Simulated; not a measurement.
# C4H5Cl, PBE: a self-consistent calculation at fixed positions

Program: an electronic-structure code (development build), plane waves with its own PAW datasets. The system is an isolated atom, molecule or cluster in a periodic box.

## Input

Lengths are in Å, energies in eV and positions fractional. Keys for the starting density, mixing and convergence are left out.

```yaml
crystal:
  lattice:
    - [11.689754, 0.0, 0.0]
    - [0.0, 12.325354, 0.0]
    - [0.0, 0.0, 10.406017]
  atoms:
    - { symbol: C, position: [0.41118469, 0.520657307, 0.577285883] }
    - { symbol: C, position: [0.413435208, 0.647090415, 0.538949379] }
    - { symbol: C, position: [0.501484294, 0.458420192, 0.555481377] }
    - { symbol: C, position: [0.585596242, 0.394714498, 0.533950442] }
    - { symbol: H, position: [0.333824339, 0.487784241, 0.624993474] }
    - { symbol: H, position: [0.495482583, 0.674500909, 0.565926954] }
    - { symbol: Cl, position: [0.416081315, 0.653333462, 0.375006526] }
    - { symbol: H, position: [0.357505245, 0.683390482, 0.588825549] }
    - { symbol: H, position: [0.591887405, 0.316609518, 0.566928747] }
    - { symbol: H, position: [0.666175661, 0.425175833, 0.493467233] }
kpoints:
  mp_grid: { grid: [1, 1, 1], shift: [0.0, 0.0, 0.0] }
magnetization:
  spin_polarized: false
scf:
  occupations: { method: fixed }
  lower_state_search: "off"
hamiltonian:
  pseudopotentials: { kind: paw }
  xc: pbe
basis:
  ecutwfc: 420
```

## Result

- Free energy: -2158.3976 eV per cell, -215.8398 eV per atom (its zero depends on the PAW datasets)
- Valence electrons: 28
- k-points at the start of the run: 1
- Spin: not polarised

Electrons near each atom are the smooth valence density's integral over a sphere (radii in Å: C 1.06, H 0.66, Cl 1.28). The spheres may overlap, only waves up to 11 Å⁻¹ are summed, and the values aren't ionic charges.

| Atom | Electrons |
|---|---|
| C 1 | 4.55 |
| C 2 | 4.68 |
| C 3 | 4.55 |
| C 4 | 4.78 |
| H 5 | 0.81 |
| H 6 | 0.93 |
| Cl 7 | 6.42 |
| H 8 | 1.08 |
| H 9 | 0.92 |
| H 10 | 0.82 |

Long-wave Fourier components of the smooth valence density, as its integral over the cell times exp(-iG·r), in electrons:

| h k l | d, Å | Re | Im |
|---|---|---|---|
| 0 1 0 | 12.325 | -19.9 | 6.05 |
| 1 0 0 | 11.690 | -22.9 | -5.66 |
| 0 0 1 | 10.406 | -23.2 | 1.89 |
| 1 1 0 | 8.482 | 23.4 | -1.33 |
| 1 -1 0 | 8.482 | 9.20 | 8.56 |
| 0 1 1 | 7.951 | 19.9 | -6.68 |
| 0 1 -1 | 7.951 | 13.5 | -1.42 |
| 1 0 1 | 7.773 | 18.4 | 2.42 |
| 1 0 -1 | 7.773 | 19.7 | 5.45 |
| 1 1 1 | 6.574 | -22.3 | 2.36 |
| 1 1 -1 | 6.574 | -16.6 | -0.69 |
| 1 -1 1 | 6.574 | -5.41 | -3.06 |
| 1 -1 -1 | 6.574 | -10.4 | -8.56 |
| 0 2 0 | 6.163 | 4.03 | -4.43 |

This state isn't known to be the ground state.
